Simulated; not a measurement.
# Zn2Al4O8, r2SCAN: a self-consistent calculation at fixed positions

Program: an electronic-structure code (development build), plane waves with its own PAW datasets. The cell matches entry 9006211 of the Crystallography Open Database, at 0.970 times its volume per atom.

## Input

Lengths are in Å, energies in eV and positions fractional. Keys for the starting density, mixing and convergence are left out.

```yaml
crystal:
  lattice:
    - [0.0, 4.002699, 4.002699]
    - [4.002699, 0.0, 4.002699]
    - [4.002699, 4.002699, 0.0]
  atoms:
    - { symbol: Zn, position: [0.125, 0.125, 0.125] }
    - { symbol: Zn, position: [0.875, 0.875, 0.875] }
    - { symbol: Al, position: [0.5, 0.5, 0.5] }
    - { symbol: Al, position: [0.0, 0.5, 0.5] }
    - { symbol: Al, position: [0.5, 0.5, 0.0] }
    - { symbol: Al, position: [0.5, 0.0, 0.5] }
    - { symbol: O, position: [0.2642, 0.2642, 0.2642] }
    - { symbol: O, position: [0.2926, 0.7358, 0.7358] }
    - { symbol: O, position: [0.2642, 0.2642, 0.7074] }
    - { symbol: O, position: [0.7358, 0.2926, 0.7358] }
    - { symbol: O, position: [0.7074, 0.2642, 0.2642] }
    - { symbol: O, position: [0.7358, 0.7358, 0.7358] }
    - { symbol: O, position: [0.2642, 0.7074, 0.2642] }
    - { symbol: O, position: [0.7358, 0.7358, 0.2926] }
kpoints:
  mp_grid: { grid: [4, 4, 4], shift: [0.0, 0.0, 0.0] }
magnetization:
  spin_polarized: false
scf:
  occupations: { method: methfessel_paxton, width: 0.015 }
  lower_state_search: "off"
hamiltonian:
  pseudopotentials: { kind: paw }
  xc: r2scan
basis:
  ecutwfc: 500
```

## Result

- Free energy: -13381.3341 eV per cell, -955.8096 eV per atom (its zero depends on the PAW datasets)
- Energy extrapolated to zero smearing: -13381.3341 eV per cell
- Valence electrons: 84
- k-points at the start of the run: 8
- Spin: not polarised

Electrons near each atom are the smooth valence density's integral over a sphere (radii in Å: Zn 1.40, Al 1.40, O 0.95). The spheres may overlap, only waves up to 11 Å⁻¹ are summed, and the values aren't ionic charges.

| Atom | Electrons |
|---|---|
| Zn 1 | 12.03 |
| Zn 2 | 12.03 |
| Al 3 | 4.04 |
| Al 4 | 4.04 |
| Al 5 | 4.04 |
| Al 6 | 4.04 |
| O 7 | 5.93 |
| O 8 | 5.93 |
| O 9 | 5.93 |
| O 10 | 5.93 |
| O 11 | 5.93 |
| O 12 | 5.93 |
| O 13 | 5.93 |
| O 14 | 5.93 |

Long-wave Fourier components of the smooth valence density, as its integral over the cell times exp(-iG·r), in electrons:

| h k l | d, Å | Re | Im |
|---|---|---|---|
| 0 0 1 | 4.622 | 5.62 | 0.00 |
| 0 1 0 | 4.622 | 5.62 | 0.00 |
| 1 0 0 | 4.622 | 5.62 | 0.00 |
| 1 1 1 | 4.622 | -5.62 | 0.00 |
| 0 1 -1 | 2.830 | 17.5 | 0.00 |
| 1 0 -1 | 2.830 | 17.5 | 0.00 |
| 1 1 2 | 2.830 | -17.5 | 0.00 |
| 1 2 1 | 2.830 | -17.5 | 0.00 |
| 1 -1 0 | 2.830 | 17.5 | 0.00 |
| 2 1 1 | 2.830 | -17.5 | 0.00 |
| 0 1 2 | 2.414 | -9.27 | 0.00 |
| 0 2 1 | 2.414 | -9.27 | 0.00 |
| 1 0 2 | 2.414 | -9.27 | 0.00 |
| 1 1 -1 | 2.414 | 9.27 | 0.00 |

This state isn't known to be the ground state.
